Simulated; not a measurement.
# MnS3, a composed functional: a self-consistent calculation at fixed positions

Program: an electronic-structure code (development build), plane waves with its own PAW datasets. The cell is a known structure type with other elements put in, then strained and with its atoms displaced. It was generated, and needn't be a real material.

## Input

Lengths are in Å, energies in eV and positions fractional. Keys for the starting density, mixing and convergence are left out.

```yaml
crystal:
  lattice:
    - [4.588546, 0.017562, -0.080936]
    - [0.017562, 4.419563, -0.056473]
    - [-0.080936, -0.056473, 4.585774]
  atoms:
    - { symbol: Mn, position: [0.95167, 0.07795, 0.03392], spin: 4.5 }
    - { symbol: S, position: [0.506264, 0.002064, 0.989515] }
    - { symbol: S, position: [0.064996, 0.504805, 0.058419] }
    - { symbol: S, position: [0.019675, 0.018761, 0.531509] }
kpoints:
  mp_grid: { grid: [2, 2, 2], shift: [0, 0, 0] }
magnetization:
  spin_polarized: true
scf:
  occupations: { method: fermi_dirac }
hamiltonian:
  pseudopotentials: { kind: paw }
  xc:
    exchange: hjs_pbesol
    correlation: pbesol
    exx: { coeff: 0.158, omega: 0.177 }
basis:
  ecutwfc: 420
```

## Result

The hybrid ran on the mesh above. Its free energy and density were then corrected to a 4×4×4 mesh, by adding the change that a PBEsol run showed between the two meshes.

- Free energy: -6537.2025 eV per cell, -1634.3006 eV per atom (its zero depends on the PAW datasets)
- Valence electrons: 33
- k-points at the start of the run: 8
- Spin: collinear
- Total spin moment of the cell: about 1.7 μB

Electrons near each atom are the smooth valence density's integral over a sphere (radii in Å: Mn 1.40, S 1.32). The spheres may overlap, only waves up to 11 Å⁻¹ are summed, and the values aren't ionic charges. The spin moments are the program's own, from other spheres that don't overlap.

| Atom | Electrons | Spin moment, μB |
|---|---|---|
| Mn 1 | 15.24 | 2.56 |
| S 2 | 5.23 | -0.08 |
| S 3 | 5.36 | -0.11 |
| S 4 | 5.13 | -0.12 |

Long-wave Fourier components of the smooth valence density, as its integral over the cell times exp(-iG·r), in electrons:

| h k l | d, Å | Re | Im |
|---|---|---|---|
| 1 0 0 | 4.586 | 15.6 | 1.80 |
| 0 0 1 | 4.583 | 16.0 | -3.02 |
| 0 1 0 | 4.418 | 14.9 | -6.25 |
| 1 0 -1 | 3.300 | 6.50 | 5.42 |
| 0 1 -1 | 3.221 | 7.63 | -4.41 |
| 1 1 0 | 3.193 | 7.82 | -1.34 |
| 1 0 1 | 3.186 | 7.17 | -0.08 |
| 1 -1 0 | 3.171 | 4.83 | 8.77 |
| 0 1 1 | 3.142 | 5.64 | -4.91 |
| 1 1 -1 | 2.674 | 3.55 | 0.70 |
| 1 -1 -1 | 2.615 | -0.78 | 7.94 |
| 1 -1 1 | 2.600 | 2.69 | 6.89 |
| 1 1 1 | 2.569 | 3.76 | -1.57 |
| 2 0 0 | 2.293 | 10.5 | 3.39 |

This state isn't known to be the ground state.
